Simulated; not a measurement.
# Si2Cu2Ho2, a composed functional: a self-consistent calculation at fixed positions

Program: an electronic-structure code (development build), plane waves with its own PAW datasets. The cell is a slab in vacuum. It was generated, and needn't be a real material.

## Input

Lengths are in Å, energies in eV and positions fractional. Keys for the starting density, mixing and convergence are left out.

```yaml
crystal:
  lattice:
    - [7.514406, 0.0, 0.0]
    - [-0.057302, -4.20123, 0.0]
    - [0.0, 0.0, 19.53594023]
  atoms:
    - { symbol: Si, position: [0.708924, 0.263495, 0.55766772] }
    - { symbol: Si, position: [0.253279, 0.175087, 0.43619471] }
    - { symbol: Cu, position: [0.238567, 0.272241, 0.56490448] }
    - { symbol: Cu, position: [0.774056, 0.248984, 0.43509552] }
    - { symbol: Ho, position: [0.036248, 0.70667, 0.47570812] }
    - { symbol: Ho, position: [0.489184, 0.769029, 0.48845206] }
kpoints:
  mp_grid: { grid: [3, 4, 1], shift: [0.0, 0.0, 0.0] }
magnetization:
  spin_polarized: false
scf:
  occupations: { method: fermi_dirac }
  lower_state_search: "off"
hamiltonian:
  pseudopotentials: { kind: paw }
  xc:
    exchange: { pbe: { weight: 1.0, kappa: 0.905, mu: 0.1407 } }
    correlation: lyp
efield:
  axis: 3
  dipole_correction: true
basis:
  ecutwfc: 420
```

## Result

- Free energy: -36842.8457 eV per cell, -6140.4743 eV per atom (its zero depends on the PAW datasets)
- Energy extrapolated to zero smearing: -36842.1256 eV per cell
- Valence electrons: 88
- k-points at the start of the run: 7
- Spin: not polarised

Electrons near each atom are the smooth valence density's integral over a sphere (radii in Å: Si 1.40, Cu 1.40, Ho 1.40). The spheres may overlap, only waves up to 11 Å⁻¹ are summed, and the values aren't ionic charges.

| Atom | Electrons |
|---|---|
| Si 1 | 2.91 |
| Si 2 | 3.24 |
| Cu 3 | 18.21 |
| Cu 4 | 18.32 |
| Ho 5 | 18.96 |
| Ho 6 | 18.97 |

Long-wave Fourier components of the smooth valence density, as the integral over the cell of the density times exp(-iG·r), in electrons:

| h k l | d, Å | Re | Im |
|---|---|---|---|
| 0 0 1 | 19.536 | -82.9 | -4.79 |
| 0 0 2 | 9.768 | 69.0 | 9.06 |
| 1 0 0 | 7.514 | 2.64 | -5.94 |
| 1 0 1 | 7.013 | 8.75 | 3.50 |
| 1 0 -1 | 7.013 | -13.2 | 8.01 |
| 0 0 3 | 6.512 | -49.8 | -12.5 |
| 1 0 2 | 5.956 | -18.9 | -1.07 |
| 1 0 -2 | 5.956 | 20.9 | -9.42 |
| 1 0 3 | 4.921 | 25.9 | -0.99 |
| 1 0 -3 | 4.921 | -24.4 | 10.0 |
| 0 0 4 | 4.884 | 29.2 | 15.0 |
| 0 1 0 | 4.201 | -3.79 | -4.88 |
| 0 1 1 | 4.107 | 6.99 | 1.33 |
| 0 1 -1 | 4.107 | 0.24 | 3.01 |

This state isn't known to be the ground state. Spin polarisation was switched off, and a magnetic state may lie much lower.
